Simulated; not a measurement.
# Al2H6F6AgSn, a composed functional: a self-consistent calculation at fixed positions

Program: an electronic-structure code (development build), plane waves with its own PAW datasets. The cell is a stack of two films. It was generated, and needn't be a real material.

## Input

Lengths are in Å, energies in eV and positions fractional. Keys for the starting density, mixing and convergence are left out.

```yaml
crystal:
  lattice:
    - [5.192771, -0.127541, -0.070898]
    - [-2.205735, -4.412549, 0.159943]
    - [-0.120717, -0.248181, 8.576707]
  atoms:
    - { symbol: Al, position: [0.26628, 0.843914, 0.171166] }
    - { symbol: Al, position: [0.957524, 0.235227, 0.361795] }
    - { symbol: H, position: [0.034942, 0.743042, 0.019082] }
    - { symbol: H, position: [0.478169, 0.650546, 0.12174] }
    - { symbol: H, position: [0.99762, 0.570598, 0.250813] }
    - { symbol: H, position: [0.532072, 0.027218, 0.28222] }
    - { symbol: H, position: [0.047607, 0.078503, 0.190938] }
    - { symbol: H, position: [0.567362, 0.20861, 0.0579] }
    - { symbol: F, position: [0.100618, 0.689628, 0.551697] }
    - { symbol: F, position: [0.478256, 0.666245, 0.866431] }
    - { symbol: F, position: [0.013327, 0.080407, 0.764487] }
    - { symbol: F, position: [0.616769, 0.314758, 0.649214] }
    - { symbol: F, position: [0.999227, 0.634986, 0.934868] }
    - { symbol: F, position: [0.654736, 0.800944, 0.476706] }
    - { symbol: Ag, position: [0.434753, 0.976353, 0.404903] }
    - { symbol: Sn, position: [0.800804, 0.681238, 0.703736] }
kpoints:
  mp_grid: { grid: [4, 4, 2], shift: [0.0, 0.0, 0.0] }
magnetization:
  spin_polarized: false
scf:
  occupations: { method: fermi_dirac }
  lower_state_search: "off"
hamiltonian:
  pseudopotentials: { kind: paw }
  xc: { exchange: r2scan, correlation: pbe }
basis:
  ecutwfc: 500
```

## Result

- Free energy: -19664.3816 eV per cell, -1229.0238 eV per atom (its zero depends on the PAW datasets)
- Energy extrapolated to zero smearing: -19664.3423 eV per cell
- Valence electrons: 87
- k-points at the start of the run: 20
- Spin: not polarised

Electrons near each atom are the smooth valence density's integral over a sphere (radii in Å: Al 1.40, H 0.66, F 0.96, Ag 1.40, Sn 1.40). The spheres may overlap, only waves up to 11 Å⁻¹ are summed, and the values aren't ionic charges.

| Atom | Electrons |
|---|---|
| Al 1 | 2.75 |
| Al 2 | 1.90 |
| H 3 | 1.32 |
| H 4 | 0.61 |
| H 5 | 0.74 |
| H 6 | 1.48 |
| H 7 | 0.63 |
| H 8 | 0.55 |
| F 9 | 6.79 |
| F 10 | 6.67 |
| F 11 | 6.75 |
| F 12 | 6.88 |
| F 13 | 6.90 |
| F 14 | 6.91 |
| Ag 15 | 19.34 |
| Sn 16 | 12.88 |

Long-wave Fourier components of the smooth valence density, as its integral over the cell times exp(-iG·r), in electrons:

| h k l | d, Å | Re | Im |
|---|---|---|---|
| 0 0 1 | 8.563 | -21.7 | 15.5 |
| 1 0 0 | 4.702 | -7.20 | 6.89 |
| 0 1 0 | 4.460 | 7.72 | 24.7 |
| 0 0 2 | 4.282 | 1.57 | 11.0 |
| 1 -1 0 | 4.263 | -8.94 | -11.3 |
| 1 0 1 | 4.122 | -0.73 | 9.29 |
| 1 0 -1 | 4.121 | 26.1 | -15.6 |
| 0 1 1 | 4.054 | -20.6 | -18.0 |
| 1 -1 -1 | 3.904 | 4.46 | -13.0 |
| 0 1 -1 | 3.864 | -7.91 | 11.0 |
| 1 -1 1 | 3.734 | 15.7 | 23.1 |
| 0 1 2 | 3.183 | -6.82 | 23.3 |
| 1 0 2 | 3.167 | 3.17 | -18.6 |
| 1 0 -2 | 3.165 | -15.9 | 5.27 |

This state isn't known to be the ground state.
